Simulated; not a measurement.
# Tl8Be2, PBE: a self-consistent calculation at fixed positions

Program: an electronic-structure code (development build), plane waves with its own PAW datasets. The cell is a known structure type with other elements put in, at an estimated volume. It was generated, and needn't be a real material.

## Input

Lengths are in Å, energies in eV and positions fractional. Keys for the starting density, mixing and convergence are left out.

```yaml
crystal:
  lattice:
    - [-4.106737, 4.106737, 3.703231]
    - [4.106737, -4.106737, 3.703231]
    - [4.106737, 4.106737, -3.703231]
  atoms:
    - { symbol: Tl, position: [0.361, 0.804, 0.557] }
    - { symbol: Tl, position: [0.804, 0.747, 0.443] }
    - { symbol: Tl, position: [0.747, 0.804, 0.943] }
    - { symbol: Tl, position: [0.804, 0.361, 0.057] }
    - { symbol: Tl, position: [0.639, 0.196, 0.443] }
    - { symbol: Tl, position: [0.196, 0.639, 0.943] }
    - { symbol: Tl, position: [0.253, 0.196, 0.057] }
    - { symbol: Tl, position: [0.196, 0.253, 0.557] }
    - { symbol: Be, position: [0.125, 0.875, 0.25] }
    - { symbol: Be, position: [0.875, 0.125, 0.75] }
kpoints:
  mp_grid: { grid: [3, 3, 3], shift: [0.5, 0.5, 0.5] }
magnetization:
  spin_polarized: false
scf:
  occupations: { method: fermi_dirac }
  lower_state_search: "off"
hamiltonian:
  pseudopotentials: { kind: paw }
  xc: pbe
basis:
  ecutwfc: 420
```

## Result

- Free energy: -91734.8730 eV per cell, -9173.4873 eV per atom (its zero depends on the PAW datasets)
- Energy extrapolated to zero smearing: -91734.7950 eV per cell
- Valence electrons: 108
- k-points at the start of the run: 6
- Spin: not polarised

Electrons near each atom are the smooth valence density's integral over a sphere (radii in Å: Tl 1.40, Be 1.31). The spheres may overlap, only waves up to 11 Å⁻¹ are summed, and the values aren't ionic charges.

| Atom | Electrons |
|---|---|
| Tl 1 | 11.31 |
| Tl 2 | 11.31 |
| Tl 3 | 11.31 |
| Tl 4 | 11.31 |
| Tl 5 | 11.31 |
| Tl 6 | 11.31 |
| Tl 7 | 11.31 |
| Tl 8 | 11.31 |
| Be 9 | 1.75 |
| Be 10 | 1.75 |

Long-wave Fourier components of the smooth valence density, as its integral over the cell times exp(-iG·r), in electrons:

| h k l | d, Å | Re | Im |
|---|---|---|---|
| 0 1 0 | 5.500 | 2.02 | 0.00 |
| 0 1 -1 | 5.500 | -2.02 | 0.00 |
| 1 0 0 | 5.500 | 2.02 | 0.00 |
| 1 0 -1 | 5.500 | 2.02 | 0.00 |
| 1 -1 -1 | 4.107 | 11.0 | 0.00 |
| 1 -1 1 | 4.107 | -11.0 | 0.00 |
| 0 1 1 | 3.291 | -16.7 | 0.00 |
| 1 -2 0 | 3.291 | 16.7 | 0.00 |
| 1 -2 1 | 3.291 | 16.7 | 0.00 |
| 2 -1 0 | 3.291 | 16.7 | 0.00 |
| 2 -1 -1 | 3.291 | -16.7 | 0.00 |
| 0 1 -2 | 3.291 | 16.7 | 0.00 |
| 1 0 1 | 3.291 | 16.7 | 0.00 |
| 1 0 -2 | 3.291 | 16.7 | 0.00 |

This state isn't known to be the ground state.
